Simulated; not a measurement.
# Cd4H8O7, PBE: a self-consistent calculation at fixed positions

Program: an electronic-structure code (development build), plane waves with its own PAW datasets. The cell is a crystal's, with a point defect. It was generated, and needn't be a real material.

## Input

Lengths are in Å, energies in eV and positions fractional. Keys for the starting density, mixing and convergence are left out.

```yaml
crystal:
  lattice:
    - [-0.067082, 0.050401, 6.4628]
    - [5.652873, -0.136566, 0.094181]
    - [2.686422, 4.828583, 1.697375]
  atoms:
    - { symbol: Cd, position: [0.413812, 0.848303, 0.307351] }
    - { symbol: Cd, position: [0.919081, 0.865078, 0.288502] }
    - { symbol: Cd, position: [0.088612, 0.152988, 0.697974] }
    - { symbol: Cd, position: [0.576801, 0.164645, 0.688167] }
    - { symbol: H, position: [0.068052, 0.672375, 0.69166] }
    - { symbol: H, position: [0.582163, 0.676799, 0.662213] }
    - { symbol: H, position: [0.426521, 0.350845, 0.319043] }
    - { symbol: H, position: [0.906309, 0.345205, 0.332541] }
    - { symbol: H, position: [0.416038, 0.498743, 0.992816] }
    - { symbol: H, position: [0.909269, 0.497871, 0.005324] }
    - { symbol: O, position: [0.731024, 0.093494, 0.028611] }
    - { symbol: O, position: [0.11546, 0.61538, 0.5378] }
    - { symbol: O, position: [0.610365, 0.58664, 0.576101] }
    - { symbol: O, position: [0.398704, 0.165166, 0.430755] }
    - { symbol: O, position: [0.898852, 0.15851, 0.452189] }
    - { symbol: H, position: [0.132231, 0.656425, 0.002167] }
    - { symbol: H, position: [0.621482, 0.660566, 0.004326] }
    - { symbol: O, position: [0.486718, 0.691108, 0.003679] }
    - { symbol: O, position: [0.976331, 0.710876, 0.005123] }
kpoints:
  mp_grid: { grid: [3, 4, 4], shift: [0.5, 0.0, 0.5] }
magnetization:
  spin_polarized: false
scf:
  occupations: { method: fermi_dirac, width: 0.0229 }
  lower_state_search: "off"
hamiltonian:
  pseudopotentials: { kind: paw }
  xc: pbe
total_charge: -1
basis:
  ecutwfc: 420
```

## Result

- Free energy: -37098.0585 eV per cell, -1952.5294 eV per atom (its zero depends on the PAW datasets)
- Energy extrapolated to zero smearing: -37098.0561 eV per cell
- Valence electrons: 131
- k-points at the start of the run: 24
- Spin: not polarised

Electrons near each atom are the smooth valence density's integral over a sphere (radii in Å: Cd 1.40, H 0.66, O 0.95). The spheres may overlap, only waves up to 11 Å⁻¹ are summed, and the values aren't ionic charges.

| Atom | Electrons |
|---|---|
| Cd 1 | 19.06 |
| Cd 2 | 19.04 |
| Cd 3 | 18.97 |
| Cd 4 | 18.97 |
| H 5 | 0.91 |
| H 6 | 1.47 |
| H 7 | 1.17 |
| H 8 | 1.10 |
| H 9 | 0.64 |
| H 10 | 0.61 |
| O 11 | 5.61 |
| O 12 | 5.83 |
| O 13 | 6.01 |
| O 14 | 5.94 |
| O 15 | 5.92 |
| H 16 | 0.88 |
| H 17 | 1.30 |
| O 18 | 5.98 |
| O 19 | 5.82 |

Long-wave Fourier components of the smooth valence density, as its integral over the cell times exp(-iG·r), in electrons:

| h k l | d, Å | Re | Im |
|---|---|---|---|
| 1 0 0 | 6.107 | -1.27 | 4.32 |
| 0 1 0 | 4.997 | 34.0 | 3.51 |
| 0 0 1 | 4.879 | -23.9 | -1.94 |
| 0 1 1 | 4.787 | 33.6 | 4.18 |
| 1 0 1 | 4.621 | 2.45 | 5.39 |
| 1 -1 0 | 4.183 | -0.75 | 1.98 |
| 1 1 1 | 4.146 | 3.90 | 3.55 |
| 1 1 0 | 3.613 | 5.70 | 4.55 |
| 1 -1 -1 | 3.477 | -2.97 | 2.11 |
| 1 0 -1 | 3.319 | 0.47 | 7.02 |
| 2 0 1 | 3.082 | 44.1 | 2.42 |
| 2 0 0 | 3.053 | 37.3 | 0.86 |
| 1 -1 1 | 2.941 | 2.30 | 5.40 |
| 0 1 -1 | 2.881 | -41.6 | 17.1 |

This state isn't known to be the ground state.
